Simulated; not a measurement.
# Sc3SnSi, PBE: a self-consistent calculation at fixed positions

Program: an electronic-structure code (development build), plane waves with its own PAW datasets. The cell is a known structure type with other elements put in, at an estimated volume. It was generated, and needn't be a real material.

## Input

Lengths are in Å, energies in eV and positions fractional. Keys for the starting density, mixing and convergence are left out.

```yaml
crystal:
  lattice:
    - [4.66482, 0.0, 0.0]
    - [0.0, 4.66482, 0.0]
    - [0.0, 0.0, 4.66482]
  atoms:
    - { symbol: Sc, position: [0.0, 0.5, 0.5] }
    - { symbol: Sc, position: [0.5, 0.0, 0.5] }
    - { symbol: Sc, position: [0.5, 0.5, 0.0] }
    - { symbol: Sn, position: [0.0, 0.0, 0.0] }
    - { symbol: Si, position: [0.5, 0.5, 0.5] }
kpoints:
  mp_grid: { grid: [4, 4, 4], shift: [0.0, 0.0, 0.0] }
magnetization:
  spin_polarized: false
scf:
  occupations: { method: fermi_dirac }
  lower_state_search: "off"
hamiltonian:
  pseudopotentials: { kind: paw }
  xc: pbe
basis:
  ecutwfc: 420
```

## Result

- Free energy: -13068.6227 eV per cell, -2613.7245 eV per atom (its zero depends on the PAW datasets)
- Energy extrapolated to zero smearing: -13068.5960 eV per cell
- Valence electrons: 51
- k-points at the start of the run: 10
- Spin: not polarised

Electrons near each atom are the smooth valence density's integral over a sphere (radii in Å: Sc 1.40, Sn 1.40, Si 1.40). The spheres may overlap, only waves up to 11 Å⁻¹ are summed, and the values aren't ionic charges.

| Atom | Electrons |
|---|---|
| Sc 1 | 9.84 |
| Sc 2 | 9.84 |
| Sc 3 | 9.84 |
| Sn 4 | 12.27 |
| Si 5 | 4.37 |

Long-wave Fourier components of the smooth valence density, as its integral over the cell times exp(-iG·r), in electrons:

| h k l | d, Å | Re | Im |
|---|---|---|---|
| 0 0 1 | 4.665 | -0.14 | 0.00 |
| 0 1 0 | 4.665 | -0.14 | 0.00 |
| 1 0 0 | 4.665 | -0.14 | 0.00 |
| 0 1 1 | 3.299 | 3.61 | 0.00 |
| 0 1 -1 | 3.299 | 3.61 | 0.00 |
| 1 0 1 | 3.299 | 3.61 | 0.00 |
| 1 0 -1 | 3.299 | 3.61 | 0.00 |
| 1 1 0 | 3.299 | 3.61 | 0.00 |
| 1 -1 0 | 3.299 | 3.61 | 0.00 |
| 1 1 1 | 2.693 | 23.8 | 0.00 |
| 1 1 -1 | 2.693 | 23.8 | 0.00 |
| 1 -1 1 | 2.693 | 23.8 | 0.00 |
| 1 -1 -1 | 2.693 | 23.8 | 0.00 |
| 0 0 2 | 2.332 | 21.4 | 0.00 |

This state isn't known to be the ground state.
